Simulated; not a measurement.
# Se4Tl2Fe2, PBE: a self-consistent calculation at fixed positions

Program: an electronic-structure code (development build), plane waves with its own PAW datasets. The cell matches entry 1524708 of the Crystallography Open Database, at 0.991 times its volume per atom.

## Input

Lengths are in Å, energies in eV and positions fractional. Keys for the starting density, mixing and convergence are left out.

```yaml
crystal:
  lattice:
    - [0.0, 5.472637, 0.0]
    - [5.967566, -2.736318, 0.0]
    - [3.345625, 0.0, -6.248734]
  atoms:
    - { symbol: Se, position: [0.5357, 0.0714, 0.7101] }
    - { symbol: Se, position: [0.4643, 0.9286, 0.2899] }
    - { symbol: Tl, position: [0.1752, 0.3504, 0.3686] }
    - { symbol: Tl, position: [0.8248, 0.6496, 0.6314] }
    - { symbol: Fe, position: [0.2493, 0.0, 0.0], spin: 4, spin_axis: [0.42218, 0.44721, -0.78852] }
    - { symbol: Fe, position: [0.7507, 0.0, 0.0], spin: 4, spin_axis: [-0.42218, 0.44721, 0.78852] }
    - { symbol: Se, position: [0.1783, 0.3566, 0.9093] }
    - { symbol: Se, position: [0.8217, 0.6434, 0.0907] }
kpoints:
  mp_grid: { grid: [4, 4, 3], shift: [0.0, 0.0, 0.5] }
magnetization:
  noncollinear: true
  spin_orbit: false
scf:
  occupations: { method: fermi_dirac, width: 0.0633 }
hamiltonian:
  pseudopotentials: { kind: paw }
  xc: pbe
total_charge: 1
basis:
  ecutwfc: 420
```

## Result

- Free energy: -53736.5127 eV per cell, -6717.0641 eV per atom (its zero depends on the PAW datasets)
- Energy extrapolated to zero smearing: -53736.4833 eV per cell
- Valence electrons: 121
- k-points at the start of the run: 17
- Spin: spinor wavefunctions
- Total spin moment of the cell: about (0.0, 0.0, 0.0) μB

Electrons near each atom are the smooth valence density's integral over a sphere (radii in Å: Se 1.40, Tl 1.40, Fe 1.40). The spheres may overlap, only waves up to 11 Å⁻¹ are summed, and the values aren't ionic charges. The spin moments are the program's own, under a smooth weight round each atom that overlaps its neighbours', so an atom can show some of a neighbour's spin and they needn't add up to the total.

| Atom | Electrons | Spin moment (x, y, z), μB |
|---|---|---|
| Se 1 | 14.97 | 0.00, 0.00, 0.00 |
| Se 2 | 14.97 | 0.00, 0.00, 0.00 |
| Tl 3 | 11.10 | 0.00, 0.00, 0.00 |
| Tl 4 | 11.10 | 0.00, 0.00, 0.00 |
| Fe 5 | 15.72 | 1.16, 0.00, -2.16 |
| Fe 6 | 15.72 | -1.16, 0.00, 2.16 |
| Se 7 | 14.97 | 0.00, 0.00, 0.00 |
| Se 8 | 14.97 | 0.00, 0.00, 0.00 |

Long-wave Fourier components of the smooth valence density, as its integral over the cell times exp(-iG·r), in electrons:

| h k l | d, Å | Re | Im |
|---|---|---|---|
| 0 0 1 | 6.249 | 31.5 | 0.00 |
| 0 1 1 | 5.503 | 27.1 | 0.00 |
| 0 1 0 | 5.261 | 23.8 | 0.00 |
| 1 0 0 | 4.855 | -5.56 | 0.00 |
| 1 -1 0 | 4.855 | -5.56 | 0.00 |
| 1 0 1 | 4.316 | 5.21 | 0.00 |
| 1 -1 -1 | 4.316 | 5.21 | 0.00 |
| 0 1 2 | 3.511 | 25.1 | 0.00 |
| 1 -1 1 | 3.484 | 13.6 | 0.00 |
| 1 0 -1 | 3.484 | 13.6 | 0.00 |
| 0 1 -1 | 3.325 | 2.48 | 0.00 |
| 1 -2 -1 | 3.207 | -18.8 | 0.00 |
| 1 1 1 | 3.207 | -18.8 | 0.00 |
| 0 0 2 | 3.124 | 11.8 | 0.00 |

This state isn't known to be the ground state.
